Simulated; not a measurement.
# Ga4P4O16, r2SCAN: a self-consistent calculation at fixed positions

Program: an electronic-structure code (development build), plane waves with its own PAW datasets. The cell is strained, with displaced atoms. It was generated, and needn't be a real material.

## Input

Lengths are in Å, energies in eV and positions fractional. Keys for the starting density, mixing and convergence are left out.

```yaml
crystal:
  lattice:
    - [3.565393, 3.598162, 7.028299]
    - [3.548046, -3.590211, 0.004767]
    - [3.548324, 3.599884, -7.020512]
  atoms:
    - { symbol: Ga, position: [0.217341, 0.82017, 0.978648] }
    - { symbol: Ga, position: [0.723125, 0.82094, 0.471907] }
    - { symbol: Ga, position: [0.286592, 0.178148, 0.530888] }
    - { symbol: Ga, position: [0.790198, 0.186451, 0.026942] }
    - { symbol: P, position: [0.167643, 0.316882, 0.156302] }
    - { symbol: P, position: [0.677779, 0.339129, 0.662689] }
    - { symbol: P, position: [0.086473, 0.680155, 0.572153] }
    - { symbol: P, position: [0.591461, 0.69235, 0.073675] }
    - { symbol: O, position: [0.288019, 0.278337, 0.348707] }
    - { symbol: O, position: [0.801164, 0.289761, 0.845995] }
    - { symbol: O, position: [0.404753, 0.742139, 0.948218] }
    - { symbol: O, position: [0.911813, 0.717271, 0.435788] }
    - { symbol: O, position: [0.162949, 0.655477, 0.123863] }
    - { symbol: O, position: [0.669205, 0.637722, 0.630864] }
    - { symbol: O, position: [0.131043, 0.317206, 0.594282] }
    - { symbol: O, position: [0.630695, 0.370663, 0.091802] }
    - { symbol: O, position: [0.207172, 0.181044, 0.03265] }
    - { symbol: O, position: [0.697527, 0.170283, 0.526237] }
    - { symbol: O, position: [0.223267, 0.836846, 0.546745] }
    - { symbol: O, position: [0.728687, 0.823173, 0.036844] }
    - { symbol: O, position: [0.476263, 0.232533, 0.661324] }
    - { symbol: O, position: [0.986923, 0.210606, 0.161296] }
    - { symbol: O, position: [0.106809, 0.763428, 0.762817] }
    - { symbol: O, position: [0.579411, 0.762142, 0.261697] }
kpoints:
  mp_grid: { grid: [3, 4, 3], shift: [0.5, 0.5, 0.0] }
magnetization:
  spin_polarized: false
scf:
  occupations: { method: fermi_dirac }
  lower_state_search: "off"
hamiltonian:
  pseudopotentials: { kind: paw }
  xc: r2scan
basis:
  ecutwfc: 500
```

## Result

- Free energy: -27300.7147 eV per cell, -1137.5298 eV per atom (its zero depends on the PAW datasets)
- Energy extrapolated to zero smearing: -27300.7147 eV per cell
- Valence electrons: 168
- k-points at the start of the run: 18
- Spin: not polarised

Electrons near each atom are the smooth valence density's integral over a sphere (radii in Å: Ga 1.40, P 1.39, O 0.95). The spheres may overlap, only waves up to 11 Å⁻¹ are summed, and the values aren't ionic charges.

| Atom | Electrons |
|---|---|
| Ga 1 | 13.68 |
| Ga 2 | 13.06 |
| Ga 3 | 14.44 |
| Ga 4 | 13.67 |
| P 5 | 8.50 |
| P 6 | 8.39 |
| P 7 | 7.86 |
| P 8 | 8.20 |
| O 9 | 5.93 |
| O 10 | 5.95 |
| O 11 | 5.85 |
| O 12 | 5.84 |
| O 13 | 5.85 |
| O 14 | 5.94 |
| O 15 | 5.72 |
| O 16 | 5.81 |
| O 17 | 6.09 |
| O 18 | 5.97 |
| O 19 | 6.00 |
| O 20 | 5.98 |
| O 21 | 5.82 |
| O 22 | 5.89 |
| O 23 | 5.85 |
| O 24 | 5.80 |

Long-wave Fourier components of the smooth valence density, as the integral over the cell of the density times exp(-iG·r), in electrons:

| h k l | d, Å | Re | Im |
|---|---|---|---|
| 1 0 0 | 8.217 | 1.06 | -1.48 |
| 0 0 1 | 8.205 | 0.62 | -0.13 |
| 1 0 -1 | 7.024 | 1.67 | 2.25 |
| 1 0 1 | 5.060 | 8.04 | -0.58 |
| 0 1 0 | 5.047 | 9.56 | -0.22 |
| 0 1 -1 | 4.320 | -2.30 | 1.96 |
| 1 -1 0 | 4.317 | 1.49 | -2.29 |
| 1 1 0 | 4.285 | 0.34 | -4.03 |
| 0 1 1 | 4.279 | 0.30 | 1.30 |
| 2 0 -1 | 4.252 | 0.28 | 2.43 |
| 1 0 -2 | 4.247 | 2.97 | -0.12 |
| 2 0 0 | 4.109 | -52.2 | -26.9 |
| 1 1 -1 | 4.103 | 46.9 | -29.1 |
| 0 0 2 | 4.103 | 50.7 | -29.3 |

This state isn't known to be the ground state.
